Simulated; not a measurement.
# Sb2I6, PBE: a self-consistent calculation at fixed positions

Program: an electronic-structure code (development build), plane waves with its own PAW datasets. The cell is a slab in vacuum. It was generated, and needn't be a real material.

## Input

Lengths are in Å, energies in eV and positions fractional. Keys for the starting density, mixing and convergence are left out.

```yaml
crystal:
  lattice:
    - [7.416927, 0.0, 0.0]
    - [3.689726, 6.429492, 0.0]
    - [0.0, 0.0, 18.035675]
  atoms:
    - { symbol: Sb, position: [0.159043, 0.097094, 0.077612] }
    - { symbol: Sb, position: [0.73803, 0.778064, 0.043237] }
    - { symbol: I, position: [0.10057, 0.809839, 0.337618] }
    - { symbol: I, position: [0.442427, 0.12397, 0.356904] }
    - { symbol: I, position: [0.785166, 0.433381, 0.34268] }
    - { symbol: I, position: [0.417743, 0.770337, 0.158113] }
    - { symbol: I, position: [0.109959, 0.452476, 0.154715] }
    - { symbol: I, position: [0.819159, 0.089272, 0.158683] }
kpoints:
  mp_grid: { grid: [3, 3, 1], shift: [0.5, 0.5, 0.0] }
magnetization:
  spin_polarized: false
scf:
  occupations: { method: methfessel_paxton, width: 0.029 }
  lower_state_search: "off"
hamiltonian:
  pseudopotentials: { kind: paw }
  xc: pbe
basis:
  ecutwfc: 420
```

## Result

- Free energy: -58042.4454 eV per cell, -7255.3057 eV per atom (its zero depends on the PAW datasets)
- Energy extrapolated to zero smearing: -58042.4447 eV per cell
- Valence electrons: 132
- k-points at the start of the run: 5
- Spin: not polarised

Electrons near each atom are the smooth valence density's integral over a sphere (radii in Å: Sb 1.40, I 1.40). The spheres may overlap, only waves up to 11 Å⁻¹ are summed, and the values aren't ionic charges.

| Atom | Electrons |
|---|---|
| Sb 1 | 12.95 |
| Sb 2 | 12.78 |
| I 3 | 14.90 |
| I 4 | 14.90 |
| I 5 | 14.90 |
| I 6 | 15.02 |
| I 7 | 15.01 |
| I 8 | 14.98 |

Long-wave Fourier components of the smooth valence density, as its integral over the cell times exp(-iG·r), in electrons:

| h k l | d, Å | Re | Im |
|---|---|---|---|
| 0 0 1 | 18.036 | 26.1 | -94.0 |
| 0 0 2 | 9.018 | -16.1 | -18.0 |
| 1 0 0 | 6.433 | 12.1 | -0.82 |
| 0 1 0 | 6.429 | 15.6 | 4.97 |
| 1 1 0 | 6.417 | -7.20 | -12.1 |
| 1 0 1 | 6.059 | 4.75 | -8.16 |
| 1 0 -1 | 6.059 | 12.1 | 9.56 |
| 0 1 1 | 6.056 | 9.79 | 1.90 |
| 0 1 -1 | 6.056 | 8.72 | 16.8 |
| 1 1 1 | 6.045 | -16.6 | -12.3 |
| 1 1 -1 | 6.045 | -4.10 | -7.09 |
| 0 0 3 | 6.012 | 9.37 | -39.8 |
| 1 0 2 | 5.237 | -7.56 | -4.23 |
| 1 0 -2 | 5.237 | 3.43 | 14.0 |

This state isn't known to be the ground state.
